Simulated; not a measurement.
# LiRhO6, RPBE +U with spin-orbit coupling: a self-consistent calculation at fixed positions

Program: an electronic-structure code (development build), plane waves with its own PAW datasets. The cell is a known structure type with other elements put in, then strained and with its atoms displaced. It was generated, and needn't be a real material.

## Input

Lengths are in Å, energies in eV and positions fractional. Keys for the starting density, mixing and convergence are left out.

```yaml
crystal:
  lattice:
    - [2.265137, 3.860545, -0.074719]
    - [-2.192384, 3.81854, -0.064795]
    - [-0.033186, -2.632212, 4.061855]
  atoms:
    - { symbol: Li, position: [0.484034, 0.486899, 0.474654] }
    - { symbol: Rh, position: [0.006108, 0.000825, 0.004578], spin: 1, spin_axis: [0.50599, 0.86238, -0.01669] }
    - { symbol: O, position: [0.228013, 0.90219, 0.758241] }
    - { symbol: O, position: [0.631038, 0.241637, 0.761476] }
    - { symbol: O, position: [0.889815, 0.639368, 0.770322] }
    - { symbol: O, position: [0.760442, 0.111902, 0.231714] }
    - { symbol: O, position: [0.342862, 0.775943, 0.244688] }
    - { symbol: O, position: [0.128541, 0.365248, 0.246214] }
kpoints:
  mp_grid: { grid: [5, 5, 5], shift: [0.5, 0.0, 0.5] }
magnetization:
  noncollinear: true
  spin_orbit: true
scf:
  occupations: { method: fermi_dirac }
hamiltonian:
  pseudopotentials: { kind: paw_fr }
  xc: rpbe
  hubbard:
    projectors: all-electron-ortho-atomic
    sites: [{ species: Rh, l: d, u_eff: 0.58 }]
basis:
  ecutwfc: 420
```

## Result

- Free energy: -10008.9950 eV per cell, -1251.1244 eV per atom (its zero depends on the PAW datasets)
- Energy extrapolated to zero smearing: -10008.9198 eV per cell
- Valence electrons: 56
- k-points at the start of the run: 125
- Spin: spinor wavefunctions
- Total spin moment of the cell: about (-1.0, -1.7, 0.1) μB

Electrons near each atom are the smooth valence density's integral over a sphere (radii in Å: Li 1.40, Rh 1.40, O 0.95). The spheres may overlap, only waves up to 11 Å⁻¹ are summed, and the values aren't ionic charges. The spin moments are the program's own, under a smooth weight round each atom that overlaps its neighbours', so an atom can show some of a neighbour's spin and they needn't add up to the total.

| Atom | Electrons | Spin moment (x, y, z), μB |
|---|---|---|
| Li 1 | 6.30 | -0.07, -0.13, 0.00 |
| Rh 2 | 21.66 | -0.05, -0.08, 0.00 |
| O 3 | 5.71 | -0.19, -0.33, 0.01 |
| O 4 | 5.71 | -0.27, -0.46, 0.01 |
| O 5 | 5.84 | -0.14, -0.23, 0.01 |
| O 6 | 5.75 | -0.24, -0.41, 0.01 |
| O 7 | 5.91 | -0.04, -0.07, 0.00 |
| O 8 | 5.84 | -0.11, -0.20, 0.01 |

Eigenvalues of the Hubbard occupation matrices (spin and orbital together):

- Rh 2 4d: 0.58 0.58 0.59 0.59 0.68 0.68 0.69 0.71 0.72 0.73

Long-wave Fourier components of the smooth valence density, as its integral over the cell times exp(-iG·r), in electrons:

| h k l | d, Å | Re | Im |
|---|---|---|---|
| 0 0 1 | 4.013 | 12.3 | -0.76 |
| 1 1 -1 | 3.695 | 10.7 | 0.35 |
| 1 0 0 | 3.675 | 11.8 | -1.57 |
| 0 1 0 | 3.628 | 12.0 | -0.55 |
| 1 0 -1 | 3.298 | 17.7 | 0.39 |
| 0 1 -1 | 3.249 | 16.6 | 0.20 |
| 1 1 0 | 3.184 | 16.4 | 0.67 |
| 1 1 -2 | 2.411 | 6.86 | 0.21 |
| 1 0 1 | 2.355 | 6.58 | 0.52 |
| 0 1 1 | 2.348 | 7.19 | 0.05 |
| 2 1 -1 | 2.237 | -0.28 | 0.20 |
| 1 -1 0 | 2.228 | 0.16 | -1.31 |
| 1 2 -1 | 2.201 | -0.64 | 0.33 |
| 1 0 -2 | 2.067 | 4.17 | 0.88 |

This state isn't known to be the ground state.
